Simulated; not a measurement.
# NOSCH4, a composed functional: a self-consistent calculation at fixed positions

Program: an electronic-structure code (development build), plane waves with its own PAW datasets. The system is an isolated atom, molecule or cluster in a periodic box.

## Input

Lengths are in Å, energies in eV and positions fractional. Keys for the starting density, mixing and convergence are left out.

```yaml
crystal:
  lattice:
    - [10.272108, 0.0, 0.0]
    - [0.0, 11.209633, 0.0]
    - [0.0, 0.0, 10.174029]
  atoms:
    - { symbol: "N", position: [0.396247065, 0.589807775, 0.541807273] }
    - { symbol: O, position: [0.446624303, 0.508511388, 0.627502728] }
    - { symbol: S, position: [0.593885708, 0.458564382, 0.566782173] }
    - { symbol: C, position: [0.539656506, 0.352582818, 0.450419966], spin: 1.0 }
    - { symbol: H, position: [0.388409453, 0.564706764, 0.452398596] }
    - { symbol: H, position: [0.466672591, 0.656895848, 0.537264246] }
    - { symbol: H, position: [0.611590547, 0.343104152, 0.372497272] }
    - { symbol: H, position: [0.443905616, 0.37040017, 0.426823215] }
kpoints:
  mp_grid: { grid: [1, 1, 1], shift: [0.0, 0.0, 0.0] }
magnetization:
  spin_polarized: true
scf:
  occupations: { method: fermi_dirac, width: 0.0141 }
hamiltonian:
  pseudopotentials: { kind: paw }
  xc: { exchange: { b88: 0.22, rpw86: 0.78 }, correlation: pbe }
basis:
  ecutwfc: 420
```

## Result

- Free energy: -2187.7264 eV per cell, -273.4658 eV per atom (its zero depends on the PAW datasets)
- Energy extrapolated to zero smearing: -2187.7264 eV per cell
- Valence electrons: 25
- k-points at the start of the run: 1
- Spin: collinear
- Total spin moment of the cell: about 1.0 μB

Electrons near each atom are the smooth valence density's integral over a sphere (radii in Å: N 1.02, O 0.95, S 1.32, C 1.06, H 0.66). The spheres may overlap, only waves up to 11 Å⁻¹ are summed, and the values aren't ionic charges. The spin moments are the program's own, from other spheres that don't overlap.

| Atom | Electrons | Spin moment, μB |
|---|---|---|
| N 1 | 5.63 | 0.00 |
| O 2 | 5.87 | 0.00 |
| S 3 | 5.76 | 0.08 |
| C 4 | 4.25 | 0.12 |
| H 5 | 1.10 | 0.00 |
| H 6 | 0.93 | 0.00 |
| H 7 | 0.86 | 0.00 |
| H 8 | 0.94 | 0.00 |

Long-wave Fourier components of the smooth valence density, as its integral over the cell times exp(-iG·r), in electrons:

| h k l | d, Å | Re | Im |
|---|---|---|---|
| 0 1 0 | 11.210 | -20.3 | -1.98 |
| 1 0 0 | 10.272 | -20.9 | -1.39 |
| 0 0 1 | 10.174 | -20.7 | 5.57 |
| 1 1 0 | 7.573 | 20.7 | 3.49 |
| 1 -1 0 | 7.573 | 13.1 | -0.51 |
| 0 1 1 | 7.534 | 14.5 | -4.37 |
| 0 1 -1 | 7.534 | 18.7 | 7.33 |
| 1 0 1 | 7.229 | 18.7 | -3.47 |
| 1 0 -1 | 7.229 | 15.8 | 5.86 |
| 1 1 1 | 6.075 | -16.3 | 2.51 |
| 1 1 -1 | 6.075 | -17.8 | -8.07 |
| 1 -1 1 | 6.075 | -13.4 | 5.00 |
| 1 -1 -1 | 6.075 | -7.52 | -4.24 |
| 0 2 0 | 5.605 | 10.2 | 1.18 |

This state isn't known to be the ground state.
